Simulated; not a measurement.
# Zn2P2Yb, HSE06: a self-consistent calculation at fixed positions

Program: an electronic-structure code (development build), plane waves with its own PAW datasets. The cell matches entry 8103564 of the Crystallography Open Database, at 1.025 times its volume per atom.

## Input

Lengths are in Å, energies in eV and positions fractional. Keys for the starting density, mixing and convergence are left out.

```yaml
crystal:
  lattice:
    - [2.034092, 3.523149, 0.0]
    - [-2.034092, 3.523149, 0.0]
    - [0.0, 0.0, 6.799464]
  atoms:
    - { symbol: Zn, position: [0.3333, 0.3334, 0.634] }
    - { symbol: Zn, position: [0.6667, 0.6666, 0.366] }
    - { symbol: P, position: [0.3333, 0.3334, 0.2589] }
    - { symbol: P, position: [0.6667, 0.6666, 0.7411] }
    - { symbol: Yb, position: [0.0, 0.0, 0.0], spin: 1.0 }
kpoints:
  mp_grid: { grid: [3, 3, 2], shift: [0, 0, 0] }
magnetization:
  spin_polarized: true
scf:
  occupations: { method: cold, width: 0.0285 }
hamiltonian:
  pseudopotentials: { kind: paw }
  xc: hse06
basis:
  ecutwfc: 420
```

## Result

The hybrid ran on the mesh above. Its free energy and density were then corrected to a 5×5×3 mesh, by adding the change that a PBE run showed between the two meshes.

- Free energy: -21948.0159 eV per cell, -4389.6032 eV per atom (its zero depends on the PAW datasets)
- Valence electrons: 58
- k-points at the start of the run: 8
- Spin: collinear, with every site's spin moment under 0.01 μB

Electrons near each atom are the smooth valence density's integral over a sphere (radii in Å: Zn 1.40, P 1.39, Yb 1.40). The spheres may overlap, only waves up to 11 Å⁻¹ are summed, and the values aren't ionic charges.

| Atom | Electrons |
|---|---|
| Zn 1 | 11.28 |
| Zn 2 | 11.28 |
| P 3 | 4.66 |
| P 4 | 4.66 |
| Yb 5 | 22.09 |

Long-wave Fourier components of the smooth valence density, as its integral over the cell times exp(-iG·r), in electrons:

| h k l | d, Å | Re | Im |
|---|---|---|---|
| 0 0 1 | 6.800 | 6.77 | 0.00 |
| 0 1 0 | 3.523 | 6.38 | 0.00 |
| 1 1 0 | 3.523 | 6.40 | 0.00 |
| 1 0 0 | 3.523 | 6.40 | 0.00 |
| 0 0 2 | 3.400 | 11.0 | 0.00 |
| 0 1 1 | 3.128 | 30.5 | 0.00 |
| 0 1 -1 | 3.128 | 15.1 | 0.00 |
| 1 0 1 | 3.128 | 30.5 | 0.00 |
| 1 0 -1 | 3.128 | 15.1 | 0.00 |
| 1 1 1 | 3.128 | 15.1 | 0.00 |
| 1 1 -1 | 3.128 | 30.5 | 0.00 |
| 0 1 2 | 2.446 | 3.63 | 0.00 |
| 0 1 -2 | 2.446 | 29.0 | 0.00 |
| 1 1 2 | 2.446 | 29.0 | 0.00 |

This state isn't known to be the ground state.
